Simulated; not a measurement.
# O4Au2In2Ge, LDA: a self-consistent calculation at fixed positions

Program: an electronic-structure code (development build), plane waves with its own PAW datasets. The cell is a crystal's, with a point defect. It was generated, and needn't be a real material.

## Input

Lengths are in Å, energies in eV and positions fractional. Keys for the starting density, mixing and convergence are left out.

```yaml
crystal:
  lattice:
    - [1.703712, 3.002362, -0.020488]
    - [-1.667579, 2.981501, -0.064182]
    - [0.164104, -0.183594, 12.84501]
  atoms:
    - { symbol: O, position: [0.322497, 0.348813, 0.087573] }
    - { symbol: O, position: [0.668053, 0.643362, 0.580677] }
    - { symbol: O, position: [0.315674, 0.336126, 0.417848] }
    - { symbol: O, position: [0.621076, 0.714589, 0.915433] }
    - { symbol: Au, position: [0.350515, 0.337669, 0.254096] }
    - { symbol: Au, position: [0.710169, 0.636676, 0.740447] }
    - { symbol: In, position: [0.980967, 0.997936, 0.99851] }
    - { symbol: In, position: [0.925068, 0.056779, 0.499928] }
    - { symbol: Ge, position: [0.315272, 0.346389, 0.635535] }
kpoints:
  mp_grid: { grid: [6, 6, 2], shift: [0.5, 0.5, 0.5] }
magnetization:
  spin_polarized: false
scf:
  occupations: { method: cold, width: 0.0354 }
  lower_state_search: "off"
hamiltonian:
  pseudopotentials: { kind: paw }
  xc: lda
total_charge: -2
basis:
  ecutwfc: 420
```

## Result

- Free energy: -43045.5001 eV per cell, -4782.8333 eV per atom (its zero depends on the PAW datasets)
- Energy extrapolated to zero smearing: -43045.4998 eV per cell
- Valence electrons: 104
- k-points at the start of the run: 36
- Spin: not polarised

Electrons near each atom are the smooth valence density's integral over a sphere (radii in Å: O 0.95, Au 1.40, In 1.40, Ge 1.40). The spheres may overlap, only waves up to 11 Å⁻¹ are summed, and the values aren't ionic charges.

| Atom | Electrons |
|---|---|
| O 1 | 5.63 |
| O 2 | 5.94 |
| O 3 | 5.69 |
| O 4 | 5.64 |
| Au 5 | 17.93 |
| Au 6 | 18.43 |
| In 7 | 11.66 |
| In 8 | 12.18 |
| Ge 9 | 14.15 |

Long-wave Fourier components of the smooth valence density, as its integral over the cell times exp(-iG·r), in electrons:

| h k l | d, Å | Re | Im |
|---|---|---|---|
| 0 0 1 | 12.838 | -10.7 | 10.2 |
| 0 0 2 | 6.419 | -1.85 | -13.5 |
| 0 0 3 | 4.279 | 12.3 | 6.79 |
| 0 0 4 | 3.209 | 21.5 | 4.74 |
| 1 1 0 | 2.991 | -9.89 | 10.9 |
| 1 0 0 | 2.952 | -8.53 | -3.85 |
| 1 1 -1 | 2.932 | -17.7 | 0.99 |
| 0 1 0 | 2.920 | -13.0 | -11.1 |
| 1 1 1 | 2.895 | 24.8 | -9.97 |
| 1 0 1 | 2.883 | -18.2 | 2.72 |
| 1 0 -1 | 2.872 | 23.3 | 1.98 |
| 0 1 -1 | 2.870 | 25.4 | 13.2 |
| 0 1 1 | 2.825 | -13.4 | 3.57 |
| 1 1 -2 | 2.741 | 14.1 | -5.45 |

This state isn't known to be the ground state.
